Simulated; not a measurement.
# Ga8Ba2, a composed functional: a self-consistent calculation at fixed positions

Program: an electronic-structure code (development build), plane waves with its own PAW datasets. The cell is a slab in vacuum. It was generated, and needn't be a real material.

## Input

Lengths are in Å, energies in eV and positions fractional. Keys for the starting density, mixing and convergence are left out.

```yaml
crystal:
  lattice:
    - [6.072487, 0.0, 0.0]
    - [1.535104, 4.299753, 0.0]
    - [0.0, 0.0, 24.23795722]
  atoms:
    - { symbol: Ga, position: [0.525356, 0.752685, 0.35068962] }
    - { symbol: Ga, position: [0.879205, 0.404374, 0.54287617] }
    - { symbol: Ga, position: [0.712397, 0.136144, 0.43659257] }
    - { symbol: Ga, position: [0.984767, 0.891478, 0.60639552] }
    - { symbol: Ga, position: [0.273626, 0.270416, 0.391743] }
    - { symbol: Ga, position: [0.615291, 0.103599, 0.54130843] }
    - { symbol: Ga, position: [0.866006, 0.486811, 0.42147185] }
    - { symbol: Ga, position: [0.24105, 0.336258, 0.57628722] }
    - { symbol: Ba, position: [0.285903, 0.788044, 0.48780548] }
    - { symbol: Ba, position: [0.542339, 0.627282, 0.64931038] }
kpoints:
  mp_grid: { grid: [3, 4, 1], shift: [0.0, 0.5, 0.0] }
magnetization:
  spin_polarized: false
scf:
  occupations: { method: gaussian, width: 0.0104 }
  lower_state_search: "off"
hamiltonian:
  pseudopotentials: { kind: paw }
  xc: { exchange: rpbe, correlation: pbe }
efield:
  axis: 3
  dipole_correction: true
basis:
  ecutwfc: 420
```

## Result

- Free energy: -42226.3042 eV per cell, -4222.6304 eV per atom (its zero depends on the PAW datasets)
- Energy extrapolated to zero smearing: -42226.3030 eV per cell
- Valence electrons: 124
- k-points at the start of the run: 6
- Spin: not polarised

Electrons near each atom are the smooth valence density's integral over a sphere (radii in Å: Ga 1.40, Ba 1.40). The spheres may overlap, only waves up to 11 Å⁻¹ are summed, and the values aren't ionic charges.

| Atom | Electrons |
|---|---|
| Ga 1 | 11.75 |
| Ga 2 | 12.20 |
| Ga 3 | 12.18 |
| Ga 4 | 11.97 |
| Ga 5 | 11.95 |
| Ga 6 | 12.26 |
| Ga 7 | 12.26 |
| Ga 8 | 12.35 |
| Ba 9 | 7.52 |
| Ba 10 | 7.40 |

Long-wave Fourier components of the smooth valence density, as the integral over the cell of the density times exp(-iG·r), in electrons:

| h k l | d, Å | Re | Im |
|---|---|---|---|
| 0 0 1 | 24.238 | -103 | -1.83 |
| 0 0 2 | 12.119 | 53.2 | 1.08 |
| 0 0 3 | 8.079 | -2.33 | 3.29 |
| 0 0 4 | 6.059 | -27.2 | -9.73 |
| 1 0 0 | 5.719 | -4.43 | 10.3 |
| 1 0 1 | 5.566 | 1.30 | -0.13 |
| 1 0 -1 | 5.566 | -1.32 | -19.8 |
| 1 0 2 | 5.172 | 4.60 | -4.05 |
| 1 0 -2 | 5.172 | 11.7 | 22.8 |
| 0 0 5 | 4.848 | 32.1 | 14.8 |
| 1 0 3 | 4.668 | -3.34 | -0.26 |
| 1 0 -3 | 4.668 | -16.3 | -17.8 |
| 0 1 0 | 4.300 | -4.85 | -14.3 |
| 0 1 1 | 4.234 | 2.38 | 19.5 |

This state isn't known to be the ground state.
